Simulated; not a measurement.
# Cr2Te2, r2SCAN: a self-consistent calculation at fixed positions

Program: an electronic-structure code (development build), plane waves with its own PAW datasets. The cell is strained, with displaced atoms. It was generated, and needn't be a real material.

## Input

Lengths are in Å, energies in eV and positions fractional. Keys for the starting density, mixing and convergence are left out.

```yaml
crystal:
  lattice:
    - [4.037639, -0.000673, -0.001922]
    - [-2.019403, 3.496446, -0.000629]
    - [-0.002998, -0.002864, 6.296985]
  atoms:
    - { symbol: Cr, position: [0.911017, 0.006633, 0.002426] }
    - { symbol: Cr, position: [0.015471, 0.002221, 0.495453] }
    - { symbol: Te, position: [0.260886, 0.583301, 0.244051] }
    - { symbol: Te, position: [0.709626, 0.35955, 0.730482] }
kpoints:
  mp_grid: { grid: [5, 5, 3], shift: [0.0, 0.0, 0.0] }
magnetization:
  spin_polarized: false
scf:
  occupations: { method: fermi_dirac }
  lower_state_search: "off"
hamiltonian:
  pseudopotentials: { kind: paw }
  xc: r2scan
basis:
  ecutwfc: 500
```

## Result

- Free energy: -20751.8865 eV per cell, -5187.9716 eV per atom (its zero depends on the PAW datasets)
- Energy extrapolated to zero smearing: -20751.7311 eV per cell
- Valence electrons: 60
- k-points at the start of the run: 38
- Spin: not polarised

Electrons near each atom are the smooth valence density's integral over a sphere (radii in Å: Cr 1.40, Te 1.40). The spheres may overlap, only waves up to 11 Å⁻¹ are summed, and the values aren't ionic charges.

| Atom | Electrons |
|---|---|
| Cr 1 | 13.17 |
| Cr 2 | 13.19 |
| Te 3 | 14.25 |
| Te 4 | 14.22 |

Long-wave Fourier components of the smooth valence density, as the integral over the cell of the density times exp(-iG·r), in electrons:

| h k l | d, Å | Re | Im |
|---|---|---|---|
| 0 0 1 | 6.297 | -1.18 | -0.65 |
| 1 -1 0 | 3.497 | 7.78 | 5.96 |
| 0 1 0 | 3.496 | 4.61 | -3.53 |
| 1 0 0 | 3.496 | 15.5 | 4.13 |
| 0 0 2 | 3.148 | 0.05 | -2.90 |
| 1 0 -1 | 3.058 | 17.4 | 6.67 |
| 0 1 -1 | 3.058 | -11.6 | -1.02 |
| 1 -1 -1 | 3.058 | -17.4 | 9.31 |
| 1 -1 1 | 3.057 | 15.1 | 5.72 |
| 0 1 1 | 3.055 | 12.4 | 2.62 |
| 1 0 1 | 3.055 | -19.7 | 2.43 |
| 1 0 -2 | 2.341 | 15.1 | 3.01 |
| 0 1 -2 | 2.341 | 27.2 | -0.46 |
| 1 -1 -2 | 2.340 | 22.1 | 1.52 |

This state isn't known to be the ground state. Spin polarisation was switched off, and a magnetic state may lie much lower.
